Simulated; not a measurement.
# Sn3Y, r2SCAN0: a self-consistent calculation at fixed positions

Program: an electronic-structure code (development build), plane waves with its own PAW datasets. The cell is strained, with displaced atoms. It was generated, and needn't be a real material.

## Input

Lengths are in Å, energies in eV and positions fractional. Keys for the starting density, mixing and convergence are left out.

```yaml
crystal:
  lattice:
    - [4.623525, 0.002867, 0.006875]
    - [0.002867, 4.638123, 0.011232]
    - [0.006875, 0.011232, 4.634072]
  atoms:
    - { symbol: Sn, position: [0.052774, 0.534593, 0.538812] }
    - { symbol: Sn, position: [0.521985, 0.979576, 0.544352] }
    - { symbol: Sn, position: [0.480306, 0.528734, 0.004407] }
    - { symbol: "Y", position: [0.922598, 0.991578, 0.003629] }
kpoints:
  mp_grid: { grid: [2, 2, 2], shift: [0, 0, 0] }
magnetization:
  spin_polarized: false
scf:
  occupations: { method: fermi_dirac }
hamiltonian:
  pseudopotentials: { kind: paw }
  xc: r2scan0
basis:
  ecutwfc: 500
```

## Result

The hybrid ran on the mesh above. Its free energy and density were then corrected to a 4×4×4 mesh, by adding the change that an r2SCAN run showed between the two meshes.

- Free energy: -21975.8421 eV per cell, -5493.9605 eV per atom (its zero depends on the PAW datasets)
- Valence electrons: 53
- k-points at the start of the run: 8
- Spin: not polarised

Electrons near each atom are the smooth valence density's integral over a sphere (radii in Å: Sn 1.40, Y 1.40). The spheres may overlap, only waves up to 11 Å⁻¹ are summed, and the values aren't ionic charges.

| Atom | Electrons |
|---|---|
| Sn 1 | 12.30 |
| Sn 2 | 12.34 |
| Sn 3 | 12.32 |
| Y 4 | 8.90 |

Long-wave Fourier components of the smooth valence density, as its integral over the cell times exp(-iG·r), in electrons:

| h k l | d, Å | Re | Im |
|---|---|---|---|
| 0 1 0 | 4.638 | -2.87 | 6.06 |
| 0 0 1 | 4.634 | -2.49 | 5.12 |
| 1 0 0 | 4.623 | -4.53 | 0.29 |
| 0 1 1 | 3.286 | -3.74 | -0.52 |
| 1 0 1 | 3.278 | -3.08 | 3.01 |
| 1 1 0 | 3.276 | -2.70 | 7.18 |
| 1 -1 0 | 3.272 | -3.69 | 8.33 |
| 0 1 -1 | 3.270 | -2.30 | -1.47 |
| 1 0 -1 | 3.268 | -3.80 | 3.45 |
| 1 1 1 | 2.682 | 23.4 | -5.70 |
| 1 -1 -1 | 2.675 | 25.6 | 5.42 |
| 1 -1 1 | 2.671 | 24.2 | -2.54 |
| 1 1 -1 | 2.668 | 25.1 | 1.93 |
| 0 2 0 | 2.319 | 21.2 | -2.81 |

This state isn't known to be the ground state.
